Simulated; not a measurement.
# Ge6ZrCo5, PBE: a self-consistent calculation at fixed positions

Program: an electronic-structure code (development build), plane waves with its own PAW datasets. The cell is a crystal's, with a point defect. It was generated, and needn't be a real material.

## Input

Lengths are in Å, energies in eV and positions fractional. Keys for the starting density, mixing and convergence are left out.

```yaml
crystal:
  lattice:
    - [2.532865, 4.373211, -0.010792]
    - [-2.514228, 4.362451, 0.019731]
    - [-0.047091, 0.007962, 7.732566]
  atoms:
    - { symbol: Ge, position: [0.321897, 0.336919, 0.999231] }
    - { symbol: Ge, position: [0.664671, 0.653147, 0.996989] }
    - { symbol: Ge, position: [0.012089, 0.99138, 0.340673] }
    - { symbol: Ge, position: [0.003218, 0.998904, 0.653754] }
    - { symbol: Zr, position: [0.996447, 0.002121, 0.005634] }
    - { symbol: Co, position: [0.507374, 0.499732, 0.252938] }
    - { symbol: Co, position: [0.503088, 0.002764, 0.252716] }
    - { symbol: Co, position: [0.997701, 0.493626, 0.246777] }
    - { symbol: Co, position: [0.002271, 0.492126, 0.752474] }
    - { symbol: Co, position: [0.49468, 0.495397, 0.752846] }
    - { symbol: Ge, position: [0.327213, 0.336599, 0.498583] }
    - { symbol: Ge, position: [0.679504, 0.651194, 0.504156] }
kpoints:
  mp_grid: { grid: [4, 4, 3], shift: [0.5, 0.5, 0.0] }
magnetization:
  spin_polarized: false
scf:
  occupations: { method: fermi_dirac }
  lower_state_search: "off"
hamiltonian:
  pseudopotentials: { kind: paw }
  xc: pbe
basis:
  ecutwfc: 420
```

## Result

- Free energy: -55587.6814 eV per cell, -4632.3068 eV per atom (its zero depends on the PAW datasets)
- Energy extrapolated to zero smearing: -55587.5347 eV per cell
- Valence electrons: 181
- k-points at the start of the run: 24
- Spin: not polarised

Electrons near each atom are the smooth valence density's integral over a sphere (radii in Å: Ge 1.40, Zr 1.40, Co 1.39). The spheres may overlap, only waves up to 11 Å⁻¹ are summed, and the values aren't ionic charges.

| Atom | Electrons |
|---|---|
| Ge 1 | 13.35 |
| Ge 2 | 13.34 |
| Ge 3 | 13.26 |
| Ge 4 | 13.06 |
| Zr 5 | 10.15 |
| Co 6 | 17.16 |
| Co 7 | 17.13 |
| Co 8 | 17.19 |
| Co 9 | 17.02 |
| Co 10 | 16.99 |
| Ge 11 | 13.25 |
| Ge 12 | 13.25 |

Long-wave Fourier components of the smooth valence density, as its integral over the cell times exp(-iG·r), in electrons:

| h k l | d, Å | Re | Im |
|---|---|---|---|
| 0 0 1 | 7.732 | -3.56 | -16.2 |
| 1 0 0 | 4.378 | -4.54 | -0.69 |
| 1 1 0 | 4.368 | -5.84 | -1.86 |
| 0 1 0 | 4.362 | -37.7 | -2.31 |
| 0 0 2 | 3.866 | -27.6 | 0.70 |
| 1 0 -1 | 3.825 | -5.19 | -13.2 |
| 0 1 1 | 3.818 | -4.95 | -15.1 |
| 1 1 1 | 3.806 | -5.21 | 12.9 |
| 1 1 -1 | 3.800 | -3.51 | -13.5 |
| 1 0 1 | 3.794 | -3.57 | 13.3 |
| 0 1 -1 | 3.780 | -5.48 | 14.2 |
| 1 0 -2 | 2.912 | -7.53 | 2.14 |
| 0 1 2 | 2.910 | 14.7 | -0.42 |
| 1 1 2 | 2.898 | -8.02 | -0.32 |

This state isn't known to be the ground state.
